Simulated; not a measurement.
# N6La3V2, a composed functional +U: a self-consistent calculation at fixed positions

Program: an electronic-structure code (development build), plane waves with its own PAW datasets. The cell is a slab in vacuum. It was generated, and needn't be a real material.

## Input

Lengths are in Å, energies in eV and positions fractional. Keys for the starting density, mixing and convergence are left out.

```yaml
crystal:
  lattice:
    - [3.983856, 0.0, 0.0]
    - [1.520145, 10.408293, 0.0]
    - [0.0, 0.0, 12.757771]
  atoms:
    - { symbol: "N", position: [0.445017, 0.227067, 0.184153] }
    - { symbol: "N", position: [0.921861, 0.186346, 0.025332] }
    - { symbol: "N", position: [0.542786, 0.883138, 0.222754] }
    - { symbol: "N", position: [0.066817, 0.850451, 0.078843] }
    - { symbol: La, position: [0.971199, 0.051925, 0.187083] }
    - { symbol: V, position: [0.408248, 0.200194, 0.023029] }
    - { symbol: V, position: [0.62491, 0.810853, 0.072877] }
    - { symbol: "N", position: [0.312094, 0.462812, 0.284113] }
    - { symbol: "N", position: [0.680327, 0.633583, 0.100561] }
    - { symbol: La, position: [0.778904, 0.395526, 0.13653] }
    - { symbol: La, position: [0.137777, 0.701294, 0.251573] }
kpoints:
  mp_grid: { grid: [5, 2, 1], shift: [0.5, 0.0, 0.0] }
magnetization:
  spin_polarized: false
scf:
  occupations: { method: fermi_dirac }
  lower_state_search: "off"
hamiltonian:
  pseudopotentials: { kind: paw }
  xc: { exchange: { pbe: 0.79, b88: 0.21 }, correlation: pbe }
  hubbard:
    projectors: all-electron-ortho-atomic
    sites: [{ species: V, l: d, u_eff: 6.03 }]
basis:
  ecutwfc: 420
```

## Result

- Free energy: -26889.0396 eV per cell, -2444.4581 eV per atom (its zero depends on the PAW datasets)
- Energy extrapolated to zero smearing: -26888.9373 eV per cell
- Valence electrons: 89
- k-points at the start of the run: 6
- Spin: not polarised

Electrons near each atom are the smooth valence density's integral over a sphere (radii in Å: N 1.02, La 1.40, V 1.40). The spheres may overlap, only waves up to 11 Å⁻¹ are summed, and the values aren't ionic charges.

| Atom | Electrons |
|---|---|
| N 1 | 4.67 |
| N 2 | 4.86 |
| N 3 | 4.66 |
| N 4 | 4.80 |
| La 5 | 8.24 |
| V 6 | 12.24 |
| V 7 | 12.61 |
| N 8 | 4.41 |
| N 9 | 4.70 |
| La 10 | 8.23 |
| La 11 | 8.19 |

Eigenvalues of the Hubbard occupation matrices (for one spin):

- V 6 3d: 0.06 0.12 0.18 0.41 0.92
- V 7 3d: 0.15 0.21 0.36 0.45 0.49

Long-wave Fourier components of the smooth valence density, as its integral over the cell times exp(-iG·r), in electrons:

| h k l | d, Å | Re | Im |
|---|---|---|---|
| 0 0 1 | 12.758 | 49.3 | -55.2 |
| 0 1 0 | 10.408 | 7.90 | 0.16 |
| 0 1 1 | 8.065 | 16.0 | -6.75 |
| 0 1 -1 | 8.065 | 4.09 | -3.77 |
| 0 0 2 | 6.379 | -1.26 | -39.8 |
| 0 1 2 | 5.439 | 8.22 | -15.7 |
| 0 1 -2 | 5.439 | 4.62 | -1.69 |
| 0 2 0 | 5.204 | -19.5 | 1.42 |
| 0 2 1 | 4.819 | -15.4 | 4.48 |
| 0 2 -1 | 4.819 | -22.8 | -5.00 |
| 0 0 3 | 4.253 | -1.05 | -10.5 |
| 0 2 2 | 4.032 | -10.3 | 6.63 |
| 0 2 -2 | 4.032 | -20.1 | -13.0 |
| 1 0 0 | 3.942 | -7.85 | 3.78 |

This state isn't known to be the ground state.
